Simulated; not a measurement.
# AgO11NiZr2, a composed functional: a self-consistent calculation at fixed positions

Program: an electronic-structure code (development build), plane waves with its own PAW datasets. The cell is a known structure type with other elements put in, at an estimated volume. It was generated, and needn't be a real material.

## Input

Lengths are in Å, energies in eV and positions fractional. Keys for the starting density, mixing and convergence are left out.

```yaml
crystal:
  lattice:
    - [4.402495, 3.291396, 0.0]
    - [4.402495, -3.291396, 0.0]
    - [3.188902, 0.0, -6.617189]
  atoms:
    - { symbol: Ag, position: [0.0, 0.0, 0.0] }
    - { symbol: O, position: [0.233, 0.8, 0.6902] }
    - { symbol: O, position: [0.2, 0.767, 0.3098] }
    - { symbol: O, position: [0.767, 0.2, 0.3098] }
    - { symbol: O, position: [0.8, 0.233, 0.6902] }
    - { symbol: Ni, position: [0.0, 0.0, 0.5] }
    - { symbol: O, position: [0.2777, 0.2777, 0.8882] }
    - { symbol: O, position: [0.7223, 0.7223, 0.1118] }
    - { symbol: O, position: [0.3369, 0.6631, 0.0] }
    - { symbol: O, position: [0.6631, 0.3369, 0.0] }
    - { symbol: Zr, position: [0.5068, 0.5068, 0.7637] }
    - { symbol: Zr, position: [0.4932, 0.4932, 0.2363] }
    - { symbol: O, position: [0.2556, 0.2556, 0.3457] }
    - { symbol: O, position: [0.7444, 0.7444, 0.6543] }
    - { symbol: O, position: [0.5, 0.5, 0.5] }
kpoints:
  mp_grid: { grid: [4, 4, 3], shift: [0.0, 0.0, 0.0] }
magnetization:
  spin_polarized: false
scf:
  occupations: { method: tetrahedron }
  lower_state_search: "off"
hamiltonian:
  pseudopotentials: { kind: paw }
  xc: { exchange: pbe, correlation: none }
total_charge: -1
basis:
  ecutwfc: 420
```

## Result

- Free energy: -27714.1642 eV per cell, -1847.6109 eV per atom (its zero depends on the PAW datasets)
- Valence electrons: 128
- k-points at the start of the run: 17
- Spin: not polarised

Electrons near each atom are the smooth valence density's integral over a sphere (radii in Å: Ag 1.40, O 0.95, Ni 1.38, Zr 1.40). The spheres may overlap, only waves up to 11 Å⁻¹ are summed, and the values aren't ionic charges.

| Atom | Electrons |
|---|---|
| Ag 1 | 17.83 |
| O 2 | 5.55 |
| O 3 | 5.55 |
| O 4 | 5.55 |
| O 5 | 5.55 |
| Ni 6 | 17.63 |
| O 7 | 5.62 |
| O 8 | 5.62 |
| O 9 | 5.66 |
| O 10 | 5.66 |
| Zr 11 | 11.88 |
| Zr 12 | 11.88 |
| O 13 | 5.57 |
| O 14 | 5.57 |
| O 15 | 5.62 |

Long-wave Fourier components of the smooth valence density, as its integral over the cell times exp(-iG·r), in electrons:

| h k l | d, Å | Re | Im |
|---|---|---|---|
| 0 0 1 | 6.617 | 1.81 | 0.00 |
| 0 1 0 | 5.066 | 5.20 | 0.00 |
| 1 0 0 | 5.066 | 5.20 | 0.00 |
| 0 1 1 | 4.700 | -6.74 | 0.00 |
| 1 0 1 | 4.700 | -6.74 | 0.00 |
| 1 1 1 | 4.330 | 1.11 | 0.00 |
| 1 1 0 | 3.966 | 59.7 | 0.00 |
| 0 1 -1 | 3.572 | -2.42 | 0.00 |
| 1 0 -1 | 3.572 | -2.42 | 0.00 |
| 1 1 2 | 3.357 | 10.6 | 0.00 |
| 0 0 2 | 3.309 | 12.8 | 0.00 |
| 1 -1 0 | 3.291 | 42.2 | 0.00 |
| 0 1 2 | 3.207 | 44.0 | 0.00 |
| 1 0 2 | 3.207 | 44.0 | 0.00 |

This state isn't known to be the ground state.
